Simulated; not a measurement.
# PtAu2, r2SCAN: a self-consistent calculation at fixed positions

Program: an electronic-structure code (development build), plane waves with its own PAW datasets. The cell is a known structure type with other elements put in, at an estimated volume. It was generated, and needn't be a real material.

## Input

Lengths are in Å, energies in eV and positions fractional. Keys for the starting density, mixing and convergence are left out.

```yaml
crystal:
  lattice:
    - [3.427558, 0.0, 0.0]
    - [-1.713779, 2.968354, 0.0]
    - [-1.713779, 0.989449, 5.249272]
  atoms:
    - { symbol: Pt, position: [0.0, 0.0, 0.0] }
    - { symbol: Au, position: [0.245, 0.755, 0.735] }
    - { symbol: Au, position: [0.755, 0.245, 0.265] }
kpoints:
  mp_grid: { grid: [6, 6, 4], shift: [0.0, 0.0, 0.5] }
magnetization:
  spin_polarized: false
scf:
  occupations: { method: gaussian, width: 0.0837 }
  lower_state_search: "off"
hamiltonian:
  pseudopotentials: { kind: paw }
  xc: r2scan
basis:
  ecutwfc: 500
```

## Result

- Free energy: -38860.3610 eV per cell, -12953.4537 eV per atom (its zero depends on the PAW datasets)
- Energy extrapolated to zero smearing: -38860.3544 eV per cell
- Valence electrons: 56
- k-points at the start of the run: 42
- Spin: not polarised

Electrons near each atom are the smooth valence density's integral over a sphere (radii in Å: Pt 1.40, Au 1.40). The spheres may overlap, only waves up to 11 Å⁻¹ are summed, and the values aren't ionic charges.

| Atom | Electrons |
|---|---|
| Pt 1 | 17.73 |
| Au 2 | 18.18 |
| Au 3 | 18.18 |

Long-wave Fourier components of the smooth valence density, as its integral over the cell times exp(-iG·r), in electrons:

| h k l | d, Å | Re | Im |
|---|---|---|---|
| 0 0 1 | 5.249 | 12.1 | 0.00 |
| 0 1 0 | 2.917 | 11.3 | 0.00 |
| 1 0 0 | 2.917 | 11.3 | 0.00 |
| 1 -1 -1 | 2.917 | 11.3 | 0.00 |
| 0 1 1 | 2.777 | -11.7 | 0.00 |
| 1 0 -1 | 2.777 | -11.7 | 0.00 |
| 1 -1 0 | 2.777 | -11.7 | 0.00 |
| 0 0 2 | 2.625 | -10.7 | 0.00 |
| 1 0 1 | 2.370 | 26.4 | 0.00 |
| 1 -1 -2 | 2.370 | 26.4 | 0.00 |
| 0 1 -1 | 2.370 | 26.4 | 0.00 |
| 0 1 2 | 2.160 | 9.71 | 0.00 |
| 1 -1 1 | 2.160 | 9.71 | 0.00 |
| 1 0 -2 | 2.160 | 9.71 | 0.00 |

This state isn't known to be the ground state.
